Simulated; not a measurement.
# Hg4Y4, a composed functional: a self-consistent calculation at fixed positions

Program: an electronic-structure code (development build), plane waves with its own PAW datasets. The cell is a slab in vacuum. It was generated, and needn't be a real material.

## Input

Lengths are in Å, energies in eV and positions fractional. Keys for the starting density, mixing and convergence are left out.

```yaml
crystal:
  lattice:
    - [3.636318, 0.0, 0.0]
    - [0.001554, -3.64035, 0.0]
    - [0.0, 0.0, 29.79755165]
  atoms:
    - { symbol: Hg, position: [0.009746, 0.99907, 0.28525834] }
    - { symbol: Hg, position: [0.97418, 0.980993, 0.40933732] }
    - { symbol: Hg, position: [0.99624, 0.992899, 0.53451476] }
    - { symbol: Hg, position: [0.983716, 0.005624, 0.65408609] }
    - { symbol: "Y", position: [0.489264, 0.501166, 0.3494206] }
    - { symbol: "Y", position: [0.480875, 0.517663, 0.47591601] }
    - { symbol: "Y", position: [0.510644, 0.510952, 0.59709611] }
    - { symbol: "Y", position: [0.479064, 0.508293, 0.71474166] }
kpoints:
  mp_grid: { grid: [5, 5, 1], shift: [0.5, 0.5, 0.0] }
magnetization:
  spin_polarized: false
scf:
  occupations: { method: cold, width: 0.2676 }
  lower_state_search: "off"
hamiltonian:
  pseudopotentials: { kind: paw }
  xc: { exchange: slater, correlation: lda }
efield:
  axis: 3
  dipole_correction: true
basis:
  ecutwfc: 420
```

## Result

- Free energy: -69074.7003 eV per cell, -8634.3375 eV per atom (its zero depends on the PAW datasets)
- Energy extrapolated to zero smearing: -69074.6646 eV per cell
- Valence electrons: 124
- k-points at the start of the run: 13
- Spin: not polarised

Electrons near each atom are the smooth valence density's integral over a sphere (radii in Å: Hg 1.40, Y 1.40). The spheres may overlap, only waves up to 11 Å⁻¹ are summed, and the values aren't ionic charges.

| Atom | Electrons |
|---|---|
| Hg 1 | 18.54 |
| Hg 2 | 18.72 |
| Hg 3 | 18.75 |
| Hg 4 | 18.78 |
| Y 5 | 8.85 |
| Y 6 | 8.85 |
| Y 7 | 8.89 |
| Y 8 | 8.82 |

Long-wave Fourier components of the smooth valence density, as its integral over the cell times exp(-iG·r), in electrons:

| h k l | d, Å | Re | Im |
|---|---|---|---|
| 0 0 1 | 29.798 | -80.3 | -3.08 |
| 0 0 2 | 14.899 | 2.13 | -1.66 |
| 0 0 3 | 9.932 | 27.1 | 6.56 |
| 0 0 4 | 7.449 | -3.24 | -0.99 |
| 0 0 5 | 5.960 | -15.0 | -7.47 |
| 0 0 6 | 4.966 | 1.98 | 0.96 |
| 0 0 7 | 4.257 | 11.4 | 19.9 |
| 0 0 8 | 3.725 | -2.18 | -32.5 |
| 0 1 0 | 3.640 | 32.2 | 3.47 |
| 1 0 0 | 3.636 | 32.1 | 1.69 |
| 0 1 1 | 3.614 | -19.9 | -13.2 |
| 0 1 -1 | 3.614 | -21.7 | 7.30 |
| 1 0 1 | 3.610 | -21.5 | -12.3 |
| 1 0 -1 | 3.610 | -19.9 | 8.11 |

This state isn't known to be the ground state.
